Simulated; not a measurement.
# O4Mn2, HSE06: a self-consistent calculation at fixed positions

Program: an electronic-structure code (development build), plane waves with its own PAW datasets. The cell is a known structure type with other elements put in, at an estimated volume. It was generated, and needn't be a real material.

## Input

Lengths are in Å, energies in eV and positions fractional. Keys for the starting density, mixing and convergence are left out.

```yaml
crystal:
  lattice:
    - [4.784182, 0.0, 0.0]
    - [0.0, 4.784182, 0.0]
    - [0.0, 0.0, 2.776964]
  atoms:
    - { symbol: O, position: [0.3018, 0.3018, 0.0] }
    - { symbol: O, position: [0.1982, 0.8018, 0.5] }
    - { symbol: O, position: [0.6982, 0.6982, 0.0] }
    - { symbol: O, position: [0.8018, 0.1982, 0.5] }
    - { symbol: Mn, position: [0.0, 0.0, 0.0], spin: 4.5 }
    - { symbol: Mn, position: [0.5, 0.5, 0.5], spin: 4.5 }
kpoints:
  mp_grid: { grid: [4, 4, 6], shift: [0, 0, 0] }
magnetization:
  spin_polarized: true
scf:
  occupations: { method: fermi_dirac, width: 0.0278 }
hamiltonian:
  pseudopotentials: { kind: paw }
  xc: hse06
basis:
  ecutwfc: 420
```

## Result

- Free energy: -10063.2514 eV per cell, -1677.2086 eV per atom (its zero depends on the PAW datasets)
- Energy extrapolated to zero smearing: -10063.2511 eV per cell
- Valence electrons: 54
- k-points at the start of the run: 24
- Spin: collinear
- Total spin moment of the cell: about 6.0 μB

Electrons near each atom are the smooth valence density's integral over a sphere (radii in Å: O 0.95, Mn 1.40). The spheres may overlap, only waves up to 11 Å⁻¹ are summed, and the values aren't ionic charges. The spin moments are the program's own, from other spheres that don't overlap.

| Atom | Electrons | Spin moment, μB |
|---|---|---|
| O 1 | 5.68 | -0.05 |
| O 2 | 5.68 | -0.05 |
| O 3 | 5.68 | -0.05 |
| O 4 | 5.68 | -0.05 |
| Mn 5 | 15.11 | 2.75 |
| Mn 6 | 15.11 | 2.75 |

Long-wave Fourier components of the smooth valence density, as its integral over the cell times exp(-iG·r), in electrons:

| h k l | d, Å | Re | Im |
|---|---|---|---|
| 1 1 0 | 3.383 | 23.4 | 0.00 |
| 1 -1 0 | 3.383 | 23.4 | 0.00 |
| 0 1 1 | 2.402 | 12.6 | 0.00 |
| 0 1 -1 | 2.402 | 12.6 | 0.00 |
| 1 0 1 | 2.402 | 12.6 | 0.00 |
| 1 0 -1 | 2.402 | 12.6 | 0.00 |
| 0 2 0 | 2.392 | 5.67 | 0.00 |
| 2 0 0 | 2.392 | 5.67 | 0.00 |
| 1 1 1 | 2.146 | -11.8 | 0.00 |
| 1 1 -1 | 2.146 | -11.8 | 0.00 |
| 1 -1 1 | 2.146 | 11.8 | 0.00 |
| 1 -1 -1 | 2.146 | 11.8 | 0.00 |
| 1 2 0 | 2.140 | 7.64 | 0.00 |
| 1 -2 0 | 2.140 | -7.64 | 0.00 |

This state isn't known to be the ground state.
